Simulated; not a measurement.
# Sr2Ag2Sn2, r2SCAN: a self-consistent calculation at fixed positions

Program: an electronic-structure code (development build), plane waves with its own PAW datasets. The cell is a known structure type with other elements put in, at an estimated volume, with no exact symmetry. It was generated, and needn't be a real material.

## Input

Lengths are in Å, energies in eV and positions fractional. Keys for the starting density, mixing and convergence are left out.

```yaml
crystal:
  lattice:
    - [4.88582155, -0.03340412, 0.0362885]
    - [-2.47183892, 4.17308206, -0.02642287]
    - [0.06310977, -0.01662533, 8.49098374]
  atoms:
    - { symbol: Sr, position: [0.02209, 0.991679, 0.009531] }
    - { symbol: Sr, position: [0.022479, 0.028091, 0.492074] }
    - { symbol: Ag, position: [0.348623, 0.671554, 0.252293] }
    - { symbol: Ag, position: [0.663742, 0.337696, 0.784128] }
    - { symbol: Sn, position: [0.342245, 0.692092, 0.770117] }
    - { symbol: Sn, position: [0.687698, 0.364407, 0.254653] }
kpoints:
  mp_grid: { grid: [4, 4, 2], shift: [0.5, 0.0, 0.0] }
magnetization:
  spin_polarized: false
scf:
  occupations: { method: fermi_dirac }
  lower_state_search: "off"
hamiltonian:
  pseudopotentials: { kind: paw }
  xc: r2scan
basis:
  ecutwfc: 500
```

## Result

- Free energy: -34398.3228 eV per cell, -5733.0538 eV per atom (its zero depends on the PAW datasets)
- Energy extrapolated to zero smearing: -34398.2502 eV per cell
- Valence electrons: 86
- k-points at the start of the run: 16
- Spin: not polarised

Electrons near each atom are the smooth valence density's integral over a sphere (radii in Å: Sr 1.40, Ag 1.40, Sn 1.40). The spheres may overlap, only waves up to 11 Å⁻¹ are summed, and the values aren't ionic charges.

| Atom | Electrons |
|---|---|
| Sr 1 | 8.02 |
| Sr 2 | 7.98 |
| Ag 3 | 18.12 |
| Ag 4 | 18.10 |
| Sn 5 | 12.29 |
| Sn 6 | 12.33 |

Long-wave Fourier components of the smooth valence density, as its integral over the cell times exp(-iG·r), in electrons:

| h k l | d, Å | Re | Im |
|---|---|---|---|
| 0 0 1 | 8.490 | 4.84 | -1.48 |
| 0 0 2 | 4.245 | -37.1 | 9.93 |
| 1 -1 0 | 4.237 | -12.0 | -1.77 |
| 1 0 0 | 4.186 | -13.9 | -0.21 |
| 0 1 0 | 4.156 | -13.2 | 1.53 |
| 1 -1 1 | 3.814 | 7.08 | -5.10 |
| 1 0 1 | 3.771 | -9.04 | 0.45 |
| 1 -1 -1 | 3.769 | -11.1 | -0.93 |
| 1 0 -1 | 3.739 | 5.03 | 2.63 |
| 0 1 -1 | 3.738 | -10.2 | -1.94 |
| 0 1 1 | 3.727 | 6.87 | 1.62 |
| 1 -1 2 | 3.021 | 31.3 | -5.02 |
| 1 0 2 | 2.997 | 26.7 | -6.05 |
| 1 -1 -2 | 2.977 | 24.9 | 3.14 |

This state isn't known to be the ground state.
